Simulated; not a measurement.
# Si4Ce2Co3, r2SCAN: a self-consistent calculation at fixed positions

Program: an electronic-structure code (development build), plane waves with its own PAW datasets. The cell is a crystal's, with a point defect. It was generated, and needn't be a real material.

## Input

Lengths are in Å, energies in eV and positions fractional. Keys for the starting density, mixing and convergence are left out.

```yaml
crystal:
  lattice:
    - [-1.871994, 2.037731, 4.904512]
    - [3.88873, 0.078968, 0.026632]
    - [0.157935, 8.008321, 0.121691]
  atoms:
    - { symbol: Si, position: [0.755289, 0.374074, 0.312258] }
    - { symbol: Si, position: [0.755873, 0.391355, 0.814881] }
    - { symbol: Si, position: [0.254805, 0.637024, 0.1912] }
    - { symbol: Si, position: [0.250794, 0.624626, 0.68413] }
    - { symbol: Ce, position: [0.998859, 0.999957, 0.002889] }
    - { symbol: Ce, position: [0.993527, 0.995352, 0.504249] }
    - { symbol: Co, position: [0.500278, 0.261559, 0.12684] }
    - { symbol: Co, position: [0.498207, 0.747595, 0.87359] }
    - { symbol: Co, position: [0.495703, 0.742705, 0.374869] }
kpoints:
  mp_grid: { grid: [4, 5, 3], shift: [0.5, 0.0, 0.0] }
magnetization:
  spin_polarized: false
scf:
  occupations: { method: methfessel_paxton, width: 0.0219 }
  lower_state_search: standard
hamiltonian:
  pseudopotentials: { kind: paw }
  xc: r2scan
basis:
  ecutwfc: 500
```

## Result

- Free energy: -31134.6070 eV per cell, -3459.4008 eV per atom (its zero depends on the PAW datasets)
- Energy extrapolated to zero smearing: -31134.6070 eV per cell
- Valence electrons: 91
- k-points at the start of the run: 30
- Spin: not polarised

Electrons near each atom are the smooth valence density's integral over a sphere (radii in Å: Si 1.40, Ce 1.40, Co 1.39). The spheres may overlap, only waves up to 11 Å⁻¹ are summed, and the values aren't ionic charges.

| Atom | Electrons |
|---|---|
| Si 1 | 3.63 |
| Si 2 | 3.69 |
| Si 3 | 3.84 |
| Si 4 | 3.48 |
| Ce 5 | 9.38 |
| Ce 6 | 9.36 |
| Co 7 | 17.04 |
| Co 8 | 16.95 |
| Co 9 | 17.02 |

Long-wave Fourier components of the smooth valence density, as its integral over the cell times exp(-iG·r), in electrons:

| h k l | d, Å | Re | Im |
|---|---|---|---|
| 0 0 1 | 7.327 | 11.1 | -11.4 |
| 1 0 1 | 5.128 | -10.7 | 11.0 |
| 1 0 0 | 4.885 | -29.0 | -0.18 |
| 1 0 2 | 3.742 | 8.47 | -14.0 |
| 0 0 2 | 3.664 | 6.67 | 13.3 |
| 0 1 0 | 3.627 | 5.34 | 14.2 |
| 1 -1 0 | 3.595 | 8.45 | 13.8 |
| 0 1 1 | 3.510 | -10.2 | -8.83 |
| 1 0 -1 | 3.471 | -9.16 | -9.55 |
| 1 -1 1 | 3.391 | -9.00 | -10.2 |
| 1 -1 -1 | 3.086 | 9.68 | -8.53 |
| 0 1 -1 | 3.041 | 8.79 | -9.90 |
| 0 1 2 | 2.845 | -25.1 | -0.25 |
| 1 -1 2 | 2.734 | -25.5 | -0.75 |

This state isn't known to be the ground state.
